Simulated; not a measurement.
# K2Sm2S4, r2SCAN: a self-consistent calculation at fixed positions

Program: an electronic-structure code (development build), plane waves with its own PAW datasets. The cell matches entry 2020010 of the Crystallography Open Database, at 1.027 times its volume per atom.

## Input

Lengths are in Å, energies in eV and positions fractional. Keys for the starting density, mixing and convergence are left out.

```yaml
crystal:
  lattice:
    - [0.0, 2.39839572, 14.72222987]
    - [-2.07707337, -1.19919786, 14.72222987]
    - [2.07707337, -1.19919786, 14.72222987]
  atoms:
    - { symbol: K, position: [0.0, 0.0, 0.0] }
    - { symbol: K, position: [0.5, 0.5, 0.5] }
    - { symbol: Sm, position: [0.25, 0.25, 0.25], spin: 5.0 }
    - { symbol: Sm, position: [0.75, 0.75, 0.75], spin: -5.0 }
    - { symbol: S, position: [0.1176, 0.1176, 0.1176] }
    - { symbol: S, position: [0.6176, 0.6176, 0.6176] }
    - { symbol: S, position: [0.3824, 0.3824, 0.3824] }
    - { symbol: S, position: [0.8824, 0.8824, 0.8824] }
kpoints:
  mp_grid: { grid: [5, 5, 5], shift: [0.0, 0.0, 0.0] }
magnetization:
  spin_polarized: true
scf:
  occupations: { method: tetrahedron }
hamiltonian:
  pseudopotentials: { kind: paw }
  xc: r2scan
basis:
  ecutwfc: 500
```

## Result

- Free energy: -23240.7235 eV per cell, -2905.0904 eV per atom (its zero depends on the PAW datasets)
- Valence electrons: 74
- k-points at the start of the run: 63 (the crystal's symmetry wasn't imposed)
- Spin: collinear
- Total spin moment of the cell: about 0.0 μB

Electrons near each atom are the smooth valence density's integral over a sphere (radii in Å: K 1.40, Sm 1.40, S 1.32). The spheres may overlap, only waves up to 11 Å⁻¹ are summed, and the values aren't ionic charges. The spin moments are the program's own, from other spheres that don't overlap.

| Atom | Electrons | Spin moment, μB |
|---|---|---|
| K 1 | 7.84 | 0.00 |
| K 2 | 7.84 | 0.00 |
| Sm 3 | 13.57 | 5.16 |
| Sm 4 | 13.57 | -5.16 |
| S 5 | 5.37 | 0.11 |
| S 6 | 5.37 | -0.11 |
| S 7 | 5.37 | 0.11 |
| S 8 | 5.37 | -0.11 |

Long-wave Fourier components of the smooth valence density, as its integral over the cell times exp(-iG·r), in electrons:

| h k l | d, Å | Re | Im |
|---|---|---|---|
| 2 2 2 | 7.361 | -18.1 | 0.00 |
| 4 4 4 | 3.681 | 19.9 | 0.00 |
| 1 0 1 | 3.551 | -6.94 | 0.00 |
| 1 1 0 | 3.551 | -6.94 | 0.00 |
| 0 1 1 | 3.551 | -6.94 | 0.00 |
| 1 1 2 | 3.421 | 17.6 | 0.00 |
| 1 2 1 | 3.421 | 17.6 | 0.00 |
| 2 1 1 | 3.421 | 17.6 | 0.00 |
| 3 2 3 | 3.014 | 37.6 | 0.00 |
| 3 3 2 | 3.014 | 37.6 | 0.00 |
| 2 3 3 | 3.014 | 37.6 | 0.00 |
| 3 3 4 | 2.789 | -2.42 | 0.00 |
| 3 4 3 | 2.789 | -2.42 | 0.00 |
| 4 3 3 | 2.789 | -2.42 | 0.00 |

This state isn't known to be the ground state. An open f shell has many self-consistent states, and a run often ends in a higher one.
